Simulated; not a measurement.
# B4P2Fe10, a composed functional: a self-consistent calculation at fixed positions

Program: an electronic-structure code (development build), plane waves with its own PAW datasets. The cell is strained, with displaced atoms. It was generated, and needn't be a real material.

## Input

Lengths are in Å, energies in eV and positions fractional. Keys for the starting density, mixing and convergence are left out.

```yaml
crystal:
  lattice:
    - [-0.053156, 5.693573, -0.054518]
    - [5.619648, -0.053156, 0.134509]
    - [2.656491, 2.871583, -5.059096]
  atoms:
    - { symbol: B, position: [0.887927, 0.354512, 0.9733] }
    - { symbol: B, position: [0.333895, 0.081402, 0.030601] }
    - { symbol: B, position: [0.110158, 0.626419, 0.990329] }
    - { symbol: B, position: [0.59813, 0.857056, 0.045076] }
    - { symbol: P, position: [0.243891, 0.250384, 0.489814] }
    - { symbol: P, position: [0.768264, 0.709773, 0.491088] }
    - { symbol: Fe, position: [0.956614, 0.961277, 0.084897] }
    - { symbol: Fe, position: [0.50828, 0.490787, 0.991125] }
    - { symbol: Fe, position: [0.802567, 0.295342, 0.739193] }
    - { symbol: Fe, position: [0.289812, 0.503501, 0.693059] }
    - { symbol: Fe, position: [0.42207, 0.988221, 0.723294] }
    - { symbol: Fe, position: [0.986414, 0.848815, 0.700231] }
    - { symbol: Fe, position: [0.653943, 0.518924, 0.292545] }
    - { symbol: Fe, position: [0.182637, 0.689201, 0.293722] }
    - { symbol: Fe, position: [0.00152, 0.179443, 0.28171] }
    - { symbol: Fe, position: [0.539969, 0.068757, 0.287996] }
kpoints:
  mp_grid: { grid: [4, 4, 4], shift: [0.5, 0.5, 0.0] }
magnetization:
  spin_polarized: false
scf:
  occupations: { method: fermi_dirac }
  lower_state_search: "off"
hamiltonian:
  pseudopotentials: { kind: paw }
  xc:
    exchange: { pbe: { weight: 1.0, kappa: 0.869, mu: 0.1071 } }
    correlation: { pbe: { weight: 1.0, beta: 0.0597 } }
basis:
  ecutwfc: 420
```

## Result

- Free energy: -46472.5416 eV per cell, -2904.5338 eV per atom (its zero depends on the PAW datasets)
- Energy extrapolated to zero smearing: -46472.0907 eV per cell
- Valence electrons: 182
- k-points at the start of the run: 32
- Spin: not polarised

Electrons near each atom are the smooth valence density's integral over a sphere (radii in Å: B 1.15, P 1.39, Fe 1.40). The spheres may overlap, only waves up to 11 Å⁻¹ are summed, and the values aren't ionic charges.

| Atom | Electrons |
|---|---|
| B 1 | 3.21 |
| B 2 | 3.03 |
| B 3 | 2.89 |
| B 4 | 2.93 |
| P 5 | 5.52 |
| P 6 | 5.45 |
| Fe 7 | 16.87 |
| Fe 8 | 16.10 |
| Fe 9 | 16.26 |
| Fe 10 | 16.12 |
| Fe 11 | 16.06 |
| Fe 12 | 16.05 |
| Fe 13 | 16.38 |
| Fe 14 | 16.44 |
| Fe 15 | 16.23 |
| Fe 16 | 16.39 |

Long-wave Fourier components of the smooth valence density, as its integral over the cell times exp(-iG·r), in electrons:

| h k l | d, Å | Re | Im |
|---|---|---|---|
| 0 0 1 | 5.094 | 1.94 | -7.45 |
| 0 1 0 | 5.021 | 2.95 | -1.64 |
| 1 0 1 | 5.010 | 5.98 | 5.00 |
| 1 0 0 | 4.929 | 1.44 | 0.24 |
| 0 1 1 | 4.819 | -0.31 | -4.33 |
| 1 -1 0 | 4.034 | 2.42 | -4.68 |
| 1 1 1 | 3.961 | 9.36 | -5.28 |
| 1 -1 1 | 3.239 | 18.9 | -8.45 |
| 1 1 0 | 3.159 | 33.9 | 7.57 |
| 1 1 2 | 3.096 | 11.8 | -3.29 |
| 1 -1 -1 | 3.090 | 15.8 | 8.55 |
| 0 1 -1 | 2.970 | 0.24 | 2.73 |
| 1 0 2 | 2.941 | -10.9 | -11.1 |
| 1 0 -1 | 2.892 | -9.08 | 8.50 |

This state isn't known to be the ground state.
